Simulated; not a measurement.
# Li4In4S8, PBE: a self-consistent calculation at fixed positions

Program: an electronic-structure code (development build), plane waves with its own PAW datasets. The cell is a slab in vacuum. It was generated, and needn't be a real material.

## Input

Lengths are in Å, energies in eV and positions fractional. Keys for the starting density, mixing and convergence are left out.

```yaml
crystal:
  lattice:
    - [6.502069, 0.0, 0.0]
    - [0.372123, 10.601435, 0.0]
    - [0.0, 0.0, 15.329074]
  atoms:
    - { symbol: Li, position: [0.591053, 0.874372, 0.197494] }
    - { symbol: Li, position: [0.557278, 0.245148, 0.301779] }
    - { symbol: Li, position: [0.040146, 0.69804, 0.234089] }
    - { symbol: Li, position: [0.035021, 0.29493, 0.128665] }
    - { symbol: In, position: [0.064971, 0.019769, 0.290293] }
    - { symbol: In, position: [0.02212, 0.960175, 0.035705] }
    - { symbol: In, position: [0.591942, 0.534443, 0.105728] }
    - { symbol: In, position: [0.572078, 0.146098, 0.028739] }
    - { symbol: S, position: [0.233215, 0.24536, 0.266904] }
    - { symbol: S, position: [0.22733, 0.882161, 0.192879] }
    - { symbol: S, position: [0.682268, 0.308767, 0.134858] }
    - { symbol: S, position: [0.746589, 0.627593, 0.225056] }
    - { symbol: S, position: [0.692619, 0.026968, 0.315666] }
    - { symbol: S, position: [0.686256, 0.93086, 0.063454] }
    - { symbol: S, position: [0.172082, 0.508166, 0.109675] }
    - { symbol: S, position: [0.167643, 0.1875, 0.013827] }
kpoints:
  mp_grid: { grid: [3, 2, 1], shift: [0.5, 0.0, 0.0] }
magnetization:
  spin_polarized: false
scf:
  occupations: { method: fermi_dirac }
  lower_state_search: "off"
hamiltonian:
  pseudopotentials: { kind: paw }
  xc: pbe
basis:
  ecutwfc: 420
```

## Result

- Free energy: -30432.1937 eV per cell, -1902.0121 eV per atom (its zero depends on the PAW datasets)
- Energy extrapolated to zero smearing: -30432.0622 eV per cell
- Valence electrons: 112
- k-points at the start of the run: 4
- Spin: not polarised

Electrons near each atom are the smooth valence density's integral over a sphere (radii in Å: Li 1.40, In 1.40, S 1.32). The spheres may overlap, only waves up to 11 Å⁻¹ are summed, and the values aren't ionic charges.

| Atom | Electrons |
|---|---|
| Li 1 | 2.88 |
| Li 2 | 2.77 |
| Li 3 | 2.91 |
| Li 4 | 3.04 |
| In 5 | 11.46 |
| In 6 | 11.44 |
| In 7 | 11.41 |
| In 8 | 11.37 |
| S 9 | 5.17 |
| S 10 | 5.35 |
| S 11 | 5.30 |
| S 12 | 5.32 |
| S 13 | 5.22 |
| S 14 | 5.43 |
| S 15 | 5.04 |
| S 16 | 5.15 |

Long-wave Fourier components of the smooth valence density, as its integral over the cell times exp(-iG·r), in electrons:

| h k l | d, Å | Re | Im |
|---|---|---|---|
| 0 0 1 | 15.329 | 53.3 | -69.0 |
| 0 1 0 | 10.601 | 25.3 | -13.1 |
| 0 1 1 | 8.719 | 2.60 | -18.3 |
| 0 1 -1 | 8.719 | 9.00 | 3.62 |
| 0 0 2 | 7.665 | -1.80 | -33.6 |
| 1 0 0 | 6.498 | 2.62 | 6.04 |
| 0 1 2 | 6.211 | 7.49 | 5.62 |
| 0 1 -2 | 6.211 | 1.24 | -22.6 |
| 1 0 1 | 5.983 | -1.91 | 2.10 |
| 1 0 -1 | 5.983 | -7.48 | 9.13 |
| 1 1 0 | 5.629 | 12.6 | 2.31 |
| 1 -1 0 | 5.456 | 19.9 | -11.1 |
| 0 2 0 | 5.301 | 20.8 | -9.03 |
| 1 1 1 | 5.284 | 3.12 | -3.89 |

This state isn't known to be the ground state.
